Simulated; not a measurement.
# Sc4Ru4Mg2, PBE: a self-consistent calculation at fixed positions

Program: an electronic-structure code (development build), plane waves with its own PAW datasets. The cell is a known structure type with other elements put in, at an estimated volume. It was generated, and needn't be a real material.

## Input

Lengths are in Å, energies in eV and positions fractional. Keys for the starting density, mixing and convergence are left out.

```yaml
crystal:
  lattice:
    - [6.973951, 0.0, 0.0]
    - [0.0, 6.973951, 0.0]
    - [0.0, 0.0, 3.816055]
  atoms:
    - { symbol: Sc, position: [0.17314, 0.67314, 0.5] }
    - { symbol: Sc, position: [0.32686, 0.17314, 0.5] }
    - { symbol: Sc, position: [0.82686, 0.32686, 0.5] }
    - { symbol: Sc, position: [0.67314, 0.82686, 0.5] }
    - { symbol: Ru, position: [0.37478, 0.87478, 0.0] }
    - { symbol: Ru, position: [0.12522, 0.37478, 0.0] }
    - { symbol: Ru, position: [0.62522, 0.12522, 0.0] }
    - { symbol: Ru, position: [0.87478, 0.62522, 0.0] }
    - { symbol: Mg, position: [0.0, 0.0, 0.0] }
    - { symbol: Mg, position: [0.5, 0.5, 0.0] }
kpoints:
  mp_grid: { grid: [3, 3, 5], shift: [0.5, 0.5, 0.5] }
magnetization:
  spin_polarized: false
scf:
  occupations: { method: fermi_dirac }
  lower_state_search: "off"
hamiltonian:
  pseudopotentials: { kind: paw }
  xc: pbe
basis:
  ecutwfc: 420
```

## Result

- Free energy: -35908.1928 eV per cell, -3590.8193 eV per atom (its zero depends on the PAW datasets)
- Energy extrapolated to zero smearing: -35908.0857 eV per cell
- Valence electrons: 128
- k-points at the start of the run: 9
- Spin: not polarised

Electrons near each atom are the smooth valence density's integral over a sphere (radii in Å: Sc 1.40, Ru 1.40, Mg 1.40). The spheres may overlap, only waves up to 11 Å⁻¹ are summed, and the values aren't ionic charges.

| Atom | Electrons |
|---|---|
| Sc 1 | 9.62 |
| Sc 2 | 9.62 |
| Sc 3 | 9.62 |
| Sc 4 | 9.62 |
| Ru 5 | 15.24 |
| Ru 6 | 15.24 |
| Ru 7 | 15.24 |
| Ru 8 | 15.24 |
| Mg 9 | 9.17 |
| Mg 10 | 9.17 |

Long-wave Fourier components of the smooth valence density, as its integral over the cell times exp(-iG·r), in electrons:

| h k l | d, Å | Re | Im |
|---|---|---|---|
| 1 1 0 | 4.931 | -16.7 | 0.00 |
| 1 -1 0 | 4.931 | -16.7 | 0.00 |
| 0 0 1 | 3.816 | 32.3 | 0.00 |
| 0 2 0 | 3.487 | -1.22 | 0.00 |
| 2 0 0 | 3.487 | -1.22 | 0.00 |
| 1 2 0 | 3.119 | 9.46 | 0.00 |
| 1 -2 0 | 3.119 | -9.46 | 0.00 |
| 2 1 0 | 3.119 | -9.46 | 0.00 |
| 2 -1 0 | 3.119 | 9.46 | 0.00 |
| 1 1 1 | 3.018 | 0.51 | 0.00 |
| 1 1 -1 | 3.018 | 0.51 | 0.00 |
| 1 -1 1 | 3.018 | 0.51 | 0.00 |
| 1 -1 -1 | 3.018 | 0.51 | 0.00 |
| 0 2 1 | 2.574 | 25.7 | 0.00 |

This state isn't known to be the ground state.
